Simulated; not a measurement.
# BrAg, PBE: a self-consistent calculation at fixed positions

Program: an electronic-structure code (development build), plane waves with its own PAW datasets. The cell matches entry 1509151 of the Crystallography Open Database, at 0.993 times its volume per atom.

## Input

Lengths are in Å, energies in eV and positions fractional. Keys for the starting density, mixing and convergence are left out.

```yaml
crystal:
  lattice:
    - [0.0, 2.862926, 2.862926]
    - [2.862926, 0.0, 2.862926]
    - [2.862926, 2.862926, 0.0]
  atoms:
    - { symbol: Br, position: [0.5, 0.5, 0.5] }
    - { symbol: Ag, position: [0.0, 0.0, 0.0] }
kpoints:
  mp_grid: { grid: [5, 5, 5], shift: [0.0, 0.0, 0.0] }
magnetization:
  spin_polarized: false
scf:
  occupations: { method: fermi_dirac }
  lower_state_search: "off"
hamiltonian:
  pseudopotentials: { kind: paw }
  xc: pbe
basis:
  ecutwfc: 420
```

## Result

- Free energy: -10374.3384 eV per cell, -5187.1692 eV per atom (its zero depends on the PAW datasets)
- Energy extrapolated to zero smearing: -10374.3376 eV per cell
- Valence electrons: 26
- k-points at the start of the run: 10
- Spin: not polarised

Electrons near each atom are the smooth valence density's integral over a sphere (radii in Å: Br 1.40, Ag 1.40). The spheres may overlap, only waves up to 11 Å⁻¹ are summed, and the values aren't ionic charges.

| Atom | Electrons |
|---|---|
| Br 1 | 6.09 |
| Ag 2 | 17.89 |

Long-wave Fourier components of the smooth valence density, as its integral over the cell times exp(-iG·r), in electrons:

| h k l | d, Å | Re | Im |
|---|---|---|---|
| 0 0 1 | 3.306 | 10.1 | 0.00 |
| 0 1 0 | 3.306 | 10.1 | 0.00 |
| 1 0 0 | 3.306 | 10.1 | 0.00 |
| 1 1 1 | 3.306 | 10.1 | 0.00 |
| 0 1 1 | 2.863 | 14.8 | 0.00 |
| 1 0 1 | 2.863 | 14.8 | 0.00 |
| 1 1 0 | 2.863 | 14.8 | 0.00 |
| 0 1 -1 | 2.024 | 9.40 | 0.00 |
| 1 0 -1 | 2.024 | 9.40 | 0.00 |
| 1 1 2 | 2.024 | 9.40 | 0.00 |
| 1 2 1 | 2.024 | 9.40 | 0.00 |
| 1 -1 0 | 2.024 | 9.40 | 0.00 |
| 2 1 1 | 2.024 | 9.40 | 0.00 |
| 0 1 2 | 1.726 | 6.53 | 0.00 |

This state isn't known to be the ground state.
